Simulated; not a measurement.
# Pt4Gd4, PBE: a self-consistent calculation at fixed positions

Program: an electronic-structure code (development build), plane waves with its own PAW datasets. The cell is strained, with displaced atoms. It was generated, and needn't be a real material.

## Input

Lengths are in Å, energies in eV and positions fractional. Keys for the starting density, mixing and convergence are left out.

```yaml
crystal:
  lattice:
    - [7.336592, 0.03959, 0.038995]
    - [0.024636, 4.566663, 0.012173]
    - [0.03034, 0.01522, 5.676638]
  atoms:
    - { symbol: Pt, position: [0.044336, 0.250641, 0.647304] }
    - { symbol: Pt, position: [0.461367, 0.744029, 0.147064] }
    - { symbol: Pt, position: [0.540966, 0.245304, 0.850383] }
    - { symbol: Pt, position: [0.96786, 0.752247, 0.342593] }
    - { symbol: Gd, position: [0.181943, 0.246791, 0.146332] }
    - { symbol: Gd, position: [0.317185, 0.742765, 0.646107] }
    - { symbol: Gd, position: [0.682345, 0.253871, 0.348169] }
    - { symbol: Gd, position: [0.808122, 0.757331, 0.854788] }
kpoints:
  mp_grid: { grid: [3, 4, 3], shift: [0.5, 0.0, 0.5] }
magnetization:
  spin_polarized: false
scf:
  occupations: { method: fermi_dirac }
  lower_state_search: "off"
hamiltonian:
  pseudopotentials: { kind: paw }
  xc: pbe
basis:
  ecutwfc: 420
```

## Result

- Free energy: -87401.7698 eV per cell, -10925.2212 eV per atom (its zero depends on the PAW datasets)
- Energy extrapolated to zero smearing: -87400.0304 eV per cell
- Valence electrons: 144
- k-points at the start of the run: 19
- Spin: not polarised

Electrons near each atom are the smooth valence density's integral over a sphere (radii in Å: Pt 1.40, Gd 1.40). The spheres may overlap, only waves up to 11 Å⁻¹ are summed, and the values aren't ionic charges.

| Atom | Electrons |
|---|---|
| Pt 1 | 16.96 |
| Pt 2 | 16.99 |
| Pt 3 | 16.99 |
| Pt 4 | 16.97 |
| Gd 5 | 15.86 |
| Gd 6 | 15.85 |
| Gd 7 | 15.84 |
| Gd 8 | 15.85 |

Long-wave Fourier components of the smooth valence density, as the integral over the cell of the density times exp(-iG·r), in electrons:

| h k l | d, Å | Re | Im |
|---|---|---|---|
| 1 0 0 | 7.336 | -0.75 | -0.63 |
| 0 0 1 | 5.676 | 1.13 | -0.81 |
| 0 1 0 | 4.566 | -0.02 | -0.03 |
| 1 0 1 | 4.513 | -19.4 | 0.20 |
| 1 0 -1 | 4.466 | -19.2 | 2.82 |
| 1 1 0 | 3.896 | 0.90 | 0.33 |
| 1 -1 0 | 3.858 | 0.93 | 1.33 |
| 2 0 0 | 3.668 | 11.7 | -3.21 |
| 0 1 1 | 3.567 | 3.24 | 1.08 |
| 0 1 -1 | 3.549 | -1.52 | 0.00 |
| 1 1 1 | 3.227 | -18.2 | -1.29 |
| 1 1 -1 | 3.197 | -17.7 | 1.60 |
| 1 -1 1 | 3.193 | 15.8 | 0.25 |
| 1 -1 -1 | 3.189 | 19.8 | -0.10 |

This state isn't known to be the ground state. Spin polarisation was switched off, and a magnetic state may lie much lower.
